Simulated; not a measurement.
# H2Rh2S2KNi2, r2SCAN: a self-consistent calculation at fixed positions

Program: an electronic-structure code (development build), plane waves with its own PAW datasets. The cell is a stack of two films. It was generated, and needn't be a real material.

## Input

Lengths are in Å, energies in eV and positions fractional. Keys for the starting density, mixing and convergence are left out.

```yaml
crystal:
  lattice:
    - [3.355903, 0.012621, -0.01503]
    - [-0.0135, -3.556383, 0.044484]
    - [-0.049794, -0.137777, 11.00785]
  atoms:
    - { symbol: H, position: [0.229401, 0.03944, 0.0473] }
    - { symbol: Rh, position: [0.749503, 0.02327, 0.195373], spin: 1.0 }
    - { symbol: Rh, position: [0.672111, 0.499762, 0.055986], spin: -1.0 }
    - { symbol: H, position: [0.354046, 0.464631, 0.207798] }
    - { symbol: S, position: [0.276828, 0.064579, 0.387904] }
    - { symbol: S, position: [0.735988, 0.591261, 0.704075] }
    - { symbol: K, position: [0.160105, 0.046435, 0.874863] }
    - { symbol: Ni, position: [0.219325, 0.560995, 0.516911], spin: 2.0 }
    - { symbol: Ni, position: [0.674712, 0.023924, 0.531927], spin: -2.0 }
kpoints:
  mp_grid: { grid: [5, 5, 2], shift: [0.0, 0.0, 0.5] }
magnetization:
  spin_polarized: true
scf:
  occupations: { method: cold, width: 0.2292 }
hamiltonian:
  pseudopotentials: { kind: paw }
  xc: r2scan
basis:
  ecutwfc: 500
```

## Result

- Free energy: -27902.9014 eV per cell, -3100.3224 eV per atom (its zero depends on the PAW datasets)
- Energy extrapolated to zero smearing: -27902.9073 eV per cell
- Valence electrons: 93
- k-points at the start of the run: 25
- Spin: collinear
- Total spin moment of the cell: about 0.9 μB

Electrons near each atom are the smooth valence density's integral over a sphere (radii in Å: H 0.66, Rh 1.40, S 1.32, K 1.40, Ni 1.38). The spheres may overlap, only waves up to 11 Å⁻¹ are summed, and the values aren't ionic charges. The spin moments are the program's own, from other spheres that don't overlap.

| Atom | Electrons | Spin moment, μB |
|---|---|---|
| H 1 | 0.56 | 0.01 |
| Rh 2 | 16.20 | 1.11 |
| Rh 3 | 16.34 | 0.76 |
| H 4 | 0.53 | 0.04 |
| S 5 | 5.55 | -0.02 |
| S 6 | 5.24 | -0.18 |
| K 7 | 8.03 | 0.01 |
| Ni 8 | 17.78 | -0.59 |
| Ni 9 | 17.92 | -0.72 |

Long-wave Fourier components of the smooth valence density, as its integral over the cell times exp(-iG·r), in electrons:

| h k l | d, Å | Re | Im |
|---|---|---|---|
| 0 0 1 | 11.005 | -12.6 | -9.09 |
| 0 0 2 | 5.503 | 27.7 | -20.3 |
| 0 0 3 | 3.668 | -30.5 | 7.15 |
| 0 1 0 | 3.555 | 6.42 | 0.02 |
| 0 1 1 | 3.408 | -8.24 | -10.4 |
| 0 1 -1 | 3.359 | -1.69 | 0.73 |
| 1 0 0 | 3.356 | -7.50 | 14.7 |
| 1 0 -1 | 3.218 | -9.83 | 8.55 |
| 1 0 1 | 3.202 | 12.0 | 15.3 |
| 0 1 2 | 3.021 | -10.7 | 8.93 |
| 0 1 -2 | 2.953 | -15.1 | -2.83 |
| 1 0 -2 | 2.876 | -27.7 | -12.9 |
| 1 0 2 | 2.854 | 15.0 | 2.10 |
| 0 0 4 | 2.751 | 19.2 | -12.1 |

This state isn't known to be the ground state.
